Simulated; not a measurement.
# Na2Os2F6, PBE: a self-consistent calculation at fixed positions

Program: an electronic-structure code (development build), plane waves with its own PAW datasets. The cell is a known structure type with other elements put in, at an estimated volume. It was generated, and needn't be a real material.

## Input

Lengths are in Å, energies in eV and positions fractional. Keys for the starting density, mixing and convergence are left out.

```yaml
crystal:
  lattice:
    - [3.166939, 0.0, 0.0]
    - [1.583469, -5.151849, 0.0]
    - [0.0, 0.0, -7.528158]
  atoms:
    - { symbol: Na, position: [0.7457, 0.5086, 0.75] }
    - { symbol: Na, position: [0.2543, 0.4914, 0.25] }
    - { symbol: Os, position: [0.0, 0.0, 0.0] }
    - { symbol: Os, position: [0.0, 0.0, 0.5] }
    - { symbol: F, position: [0.0842, 0.8316, 0.75] }
    - { symbol: F, position: [0.9158, 0.1684, 0.25] }
    - { symbol: F, position: [0.6278, 0.7444, 0.0563] }
    - { symbol: F, position: [0.3722, 0.2556, 0.5563] }
    - { symbol: F, position: [0.3722, 0.2556, 0.9437] }
    - { symbol: F, position: [0.6278, 0.7444, 0.4437] }
kpoints:
  mp_grid: { grid: [6, 4, 3], shift: [0.5, 0.0, 0.5] }
magnetization:
  spin_polarized: false
scf:
  occupations: { method: fermi_dirac }
  lower_state_search: "off"
hamiltonian:
  pseudopotentials: { kind: paw }
  xc: pbe
basis:
  ecutwfc: 420
```

## Result

- Free energy: -30587.8519 eV per cell, -3058.7852 eV per atom (its zero depends on the PAW datasets)
- Energy extrapolated to zero smearing: -30587.8437 eV per cell
- Valence electrons: 92
- k-points at the start of the run: 24
- Spin: not polarised

Electrons near each atom are the smooth valence density's integral over a sphere (radii in Å: Na 1.40, Os 1.40, F 0.96). The spheres may overlap, only waves up to 11 Å⁻¹ are summed, and the values aren't ionic charges.

| Atom | Electrons |
|---|---|
| Na 1 | 8.31 |
| Na 2 | 8.31 |
| Os 3 | 14.95 |
| Os 4 | 14.95 |
| F 5 | 6.76 |
| F 6 | 6.76 |
| F 7 | 6.73 |
| F 8 | 6.73 |
| F 9 | 6.73 |
| F 10 | 6.73 |

Long-wave Fourier components of the smooth valence density, as its integral over the cell times exp(-iG·r), in electrons:

| h k l | d, Å | Re | Im |
|---|---|---|---|
| 0 1 0 | 5.152 | 15.7 | 0.00 |
| 0 1 1 | 4.252 | -2.97 | 0.00 |
| 0 1 -1 | 4.252 | 2.97 | 0.00 |
| 0 0 2 | 3.764 | 13.6 | 0.00 |
| 0 1 2 | 3.039 | 25.7 | 0.00 |
| 0 1 -2 | 3.039 | 25.7 | 0.00 |
| 1 0 0 | 3.027 | 12.4 | 0.00 |
| 1 1 0 | 3.027 | 12.4 | 0.00 |
| 1 0 1 | 2.809 | -2.45 | 0.00 |
| 1 0 -1 | 2.809 | 2.45 | 0.00 |
| 1 1 1 | 2.809 | 2.45 | 0.00 |
| 1 1 -1 | 2.809 | -2.45 | 0.00 |
| 0 2 0 | 2.576 | 2.71 | 0.00 |
| 0 2 1 | 2.437 | -7.16 | 0.00 |

This state isn't known to be the ground state.
